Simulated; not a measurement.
# La3O, PBEsol: a self-consistent calculation at fixed positions

Program: an electronic-structure code (development build), plane waves with its own PAW datasets. The cell is a known structure type with other elements put in, then strained and with its atoms displaced. It was generated, and needn't be a real material.

## Input

Lengths are in Å, energies in eV and positions fractional. Keys for the starting density, mixing and convergence are left out.

```yaml
crystal:
  lattice:
    - [4.726178, -0.001728, 0.003088]
    - [-0.001728, 4.663275, 0.019999]
    - [0.003088, 0.019999, 4.607368]
  atoms:
    - { symbol: La, position: [0.010227, 0.50083, 0.506328] }
    - { symbol: La, position: [0.501751, 0.000694, 0.511597] }
    - { symbol: La, position: [0.496159, 0.512328, 0.995628] }
    - { symbol: O, position: [0.004706, 0.992308, 0.002123] }
kpoints:
  mp_grid: { grid: [4, 4, 4], shift: [0.0, 0.5, 0.0] }
magnetization:
  spin_polarized: false
scf:
  occupations: { method: fermi_dirac, width: 0.0101 }
  lower_state_search: "off"
hamiltonian:
  pseudopotentials: { kind: paw }
  xc: pbesol
basis:
  ecutwfc: 420
```

## Result

- Free energy: -19042.8049 eV per cell, -4760.7012 eV per atom (its zero depends on the PAW datasets)
- Energy extrapolated to zero smearing: -19042.8040 eV per cell
- Valence electrons: 39
- k-points at the start of the run: 32
- Spin: not polarised

Electrons near each atom are the smooth valence density's integral over a sphere (radii in Å: La 1.40, O 0.95). The spheres may overlap, only waves up to 11 Å⁻¹ are summed, and the values aren't ionic charges.

| Atom | Electrons |
|---|---|
| La 1 | 8.46 |
| La 2 | 8.47 |
| La 3 | 8.49 |
| O 4 | 5.33 |

Long-wave Fourier components of the smooth valence density, as its integral over the cell times exp(-iG·r), in electrons:

| h k l | d, Å | Re | Im |
|---|---|---|---|
| 1 0 0 | 4.726 | -1.79 | -0.72 |
| 0 1 0 | 4.663 | -1.73 | 0.83 |
| 0 0 1 | 4.607 | -1.61 | 0.92 |
| 1 -1 0 | 3.321 | 0.15 | 0.44 |
| 1 1 0 | 3.318 | 0.19 | 0.23 |
| 1 0 1 | 3.301 | 0.26 | -0.37 |
| 1 0 -1 | 3.297 | 0.25 | 0.35 |
| 0 1 1 | 3.292 | 0.25 | 0.54 |
| 0 1 -1 | 3.263 | 0.32 | 0.62 |
| 1 1 1 | 2.702 | 13.9 | -0.71 |
| 1 -1 -1 | 2.700 | 13.9 | 0.14 |
| 1 -1 1 | 2.687 | 13.7 | -0.53 |
| 1 1 -1 | 2.684 | 13.7 | -0.03 |
| 2 0 0 | 2.363 | 10.6 | -0.43 |

This state isn't known to be the ground state.
